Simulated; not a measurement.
# Be3Tl6, a composed functional: a self-consistent calculation at fixed positions

Program: an electronic-structure code (development build), plane waves with its own PAW datasets. The cell is a known structure type with other elements put in, at an estimated volume. It was generated, and needn't be a real material.

## Input

Lengths are in Å, energies in eV and positions fractional. Keys for the starting density, mixing and convergence are left out.

```yaml
crystal:
  lattice:
    - [2.676877, 4.636483, 0.0]
    - [-2.676877, 4.636483, 0.0]
    - [0.0, 0.0, 8.260634]
  atoms:
    - { symbol: Be, position: [0.5, 0.5, 0.5] }
    - { symbol: Be, position: [0.5, 0.0, 0.83333] }
    - { symbol: Be, position: [0.0, 0.5, 0.16667] }
    - { symbol: Tl, position: [0.167, 0.167, 0.5] }
    - { symbol: Tl, position: [0.833, 0.334, 0.83333] }
    - { symbol: Tl, position: [0.666, 0.167, 0.16667] }
    - { symbol: Tl, position: [0.833, 0.833, 0.5] }
    - { symbol: Tl, position: [0.167, 0.666, 0.83333] }
    - { symbol: Tl, position: [0.334, 0.833, 0.16667] }
kpoints:
  mp_grid: { grid: [4, 4, 2], shift: [0.0, 0.0, 0.5] }
magnetization:
  spin_polarized: false
scf:
  occupations: { method: fermi_dirac }
  lower_state_search: "off"
hamiltonian:
  pseudopotentials: { kind: paw }
  xc: { exchange: rpw86, correlation: pbe }
basis:
  ecutwfc: 420
```

## Result

- Free energy: -69437.2457 eV per cell, -7715.2495 eV per atom (its zero depends on the PAW datasets)
- Energy extrapolated to zero smearing: -69437.1405 eV per cell
- Valence electrons: 84
- k-points at the start of the run: 4
- Spin: not polarised

Electrons near each atom are the smooth valence density's integral over a sphere (radii in Å: Be 1.31, Tl 1.40). The spheres may overlap, only waves up to 11 Å⁻¹ are summed, and the values aren't ionic charges.

| Atom | Electrons |
|---|---|
| Be 1 | 1.26 |
| Be 2 | 1.26 |
| Be 3 | 1.26 |
| Tl 4 | 11.33 |
| Tl 5 | 11.33 |
| Tl 6 | 11.33 |
| Tl 7 | 11.33 |
| Tl 8 | 11.33 |
| Tl 9 | 11.33 |

Long-wave Fourier components of the smooth valence density, as its integral over the cell times exp(-iG·r), in electrons:

| h k l | d, Å | Re | Im |
|---|---|---|---|
| 0 1 0 | 4.636 | 8.46 | 0.00 |
| 1 0 0 | 4.636 | 8.46 | 0.00 |
| 1 1 0 | 4.636 | 8.46 | 0.00 |
| 0 1 1 | 4.043 | -8.02 | -13.9 |
| 0 1 -1 | 4.043 | -8.02 | 13.9 |
| 1 0 1 | 4.043 | -8.02 | 13.9 |
| 1 0 -1 | 4.043 | -8.02 | -13.9 |
| 1 1 1 | 4.043 | 16.0 | 0.00 |
| 1 1 -1 | 4.043 | 16.0 | 0.00 |
| 0 1 2 | 3.084 | 6.64 | -11.5 |
| 0 1 -2 | 3.084 | 6.64 | 11.5 |
| 1 0 2 | 3.084 | 6.64 | 11.5 |
| 1 0 -2 | 3.084 | 6.64 | -11.5 |
| 1 1 2 | 3.084 | -13.3 | 0.00 |

This state isn't known to be the ground state.
